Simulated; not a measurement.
# N16Be8Si8, a composed functional: a self-consistent calculation at fixed positions

Program: an electronic-structure code (development build), plane waves with its own PAW datasets. The cell is strained, with displaced atoms. It was generated, and needn't be a real material.

## Input

Lengths are in Å, energies in eV and positions fractional. Keys for the starting density, mixing and convergence are left out.

```yaml
crystal:
  lattice:
    - [5.023311, 0.018885, 0.06758]
    - [0.021807, 5.620715, -0.04919]
    - [0.126931, -0.080012, 9.38999]
  atoms:
    - { symbol: "N", position: [0.097626, 0.1159, 0.187197] }
    - { symbol: "N", position: [0.085051, 0.126823, 0.684327] }
    - { symbol: "N", position: [0.921831, 0.858744, 0.43107] }
    - { symbol: "N", position: [0.926678, 0.878783, 0.939527] }
    - { symbol: "N", position: [0.419213, 0.63343, 0.43385] }
    - { symbol: "N", position: [0.423399, 0.628665, 0.942838] }
    - { symbol: "N", position: [0.581733, 0.371756, 0.189539] }
    - { symbol: "N", position: [0.58343, 0.366543, 0.688419] }
    - { symbol: Be, position: [0.093058, 0.628585, 0.997199] }
    - { symbol: Be, position: [0.073076, 0.635315, 0.504787] }
    - { symbol: Be, position: [0.927295, 0.369114, 0.244253] }
    - { symbol: Be, position: [0.927536, 0.362699, 0.746404] }
    - { symbol: Be, position: [0.413204, 0.127278, 0.246294] }
    - { symbol: Be, position: [0.403626, 0.127852, 0.755659] }
    - { symbol: Be, position: [0.592152, 0.88268, 0.001566] }
    - { symbol: Be, position: [0.572065, 0.860942, 0.49762] }
    - { symbol: "N", position: [0.066604, 0.633936, 0.189618] }
    - { symbol: "N", position: [0.081727, 0.624251, 0.692681] }
    - { symbol: "N", position: [0.903214, 0.369883, 0.429425] }
    - { symbol: "N", position: [0.930243, 0.371416, 0.943872] }
    - { symbol: "N", position: [0.435937, 0.119045, 0.430332] }
    - { symbol: "N", position: [0.415767, 0.137353, 0.944939] }
    - { symbol: "N", position: [0.586356, 0.869549, 0.184163] }
    - { symbol: "N", position: [0.580532, 0.861281, 0.689292] }
    - { symbol: Si, position: [0.070118, 0.126474, 0.002271] }
    - { symbol: Si, position: [0.087808, 0.11959, 0.498735] }
    - { symbol: Si, position: [0.90979, 0.876071, 0.257082] }
    - { symbol: Si, position: [0.914095, 0.887608, 0.750089] }
    - { symbol: Si, position: [0.410167, 0.631339, 0.244697] }
    - { symbol: Si, position: [0.425135, 0.62939, 0.745161] }
    - { symbol: Si, position: [0.569945, 0.374713, 0.001539] }
    - { symbol: Si, position: [0.574989, 0.373928, 0.49648] }
kpoints:
  mp_grid: { grid: [4, 3, 2], shift: [0.0, 0.5, 0.5] }
magnetization:
  spin_polarized: false
scf:
  occupations: { method: fermi_dirac, width: 0.0195 }
  lower_state_search: "off"
hamiltonian:
  pseudopotentials: { kind: paw }
  xc: { exchange: { pbe: 0.2, rpbe: 0.8 }, correlation: lyp }
basis:
  ecutwfc: 420
```

## Result

- Free energy: -12064.6938 eV per cell, -377.0217 eV per atom (its zero depends on the PAW datasets)
- Energy extrapolated to zero smearing: -12064.6938 eV per cell
- Valence electrons: 128
- k-points at the start of the run: 12
- Spin: not polarised

Electrons near each atom are the smooth valence density's integral over a sphere (radii in Å: N 1.02, Be 1.31, Si 1.40). The spheres may overlap, only waves up to 11 Å⁻¹ are summed, and the values aren't ionic charges.

| Atom | Electrons |
|---|---|
| N 1 | 5.36 |
| N 2 | 5.41 |
| N 3 | 5.40 |
| N 4 | 5.37 |
| N 5 | 5.34 |
| N 6 | 5.31 |
| N 7 | 5.32 |
| N 8 | 5.29 |
| Be 9 | 3.46 |
| Be 10 | 3.35 |
| Be 11 | 3.45 |
| Be 12 | 3.44 |
| Be 13 | 3.70 |
| Be 14 | 3.27 |
| Be 15 | 3.45 |
| Be 16 | 3.58 |
| N 17 | 5.35 |
| N 18 | 5.28 |
| N 19 | 5.26 |
| N 20 | 5.31 |
| N 21 | 5.30 |
| N 22 | 5.38 |
| N 23 | 5.36 |
| N 24 | 5.38 |
| Si 25 | 6.04 |
| Si 26 | 5.13 |
| Si 27 | 6.05 |
| Si 28 | 5.49 |
| Si 29 | 5.52 |
| Si 30 | 5.72 |
| Si 31 | 5.80 |
| Si 32 | 5.57 |

Long-wave Fourier components of the smooth valence density, as the integral over the cell of the density times exp(-iG·r), in electrons:

| h k l | d, Å | Re | Im |
|---|---|---|---|
| 0 0 1 | 9.386 | 0.71 | -1.49 |
| 0 1 0 | 5.620 | 0.55 | 0.62 |
| 1 0 0 | 5.022 | -0.26 | 0.07 |
| 0 1 -1 | 4.859 | -0.32 | -0.40 |
| 0 1 1 | 4.785 | 0.47 | -1.22 |
| 0 0 2 | 4.693 | -0.38 | 0.15 |
| 1 0 1 | 4.479 | 1.05 | -0.71 |
| 1 0 -1 | 4.379 | -0.11 | -1.12 |
| 1 1 0 | 3.760 | 3.56 | -0.21 |
| 1 -1 0 | 3.730 | 3.92 | -1.08 |
| 0 1 -2 | 3.634 | 0.10 | -4.02 |
| 0 1 2 | 3.572 | 0.01 | -4.05 |
| 1 -1 1 | 3.505 | -0.35 | 0.94 |
| 1 1 1 | 3.501 | -0.20 | 0.66 |

This state isn't known to be the ground state.
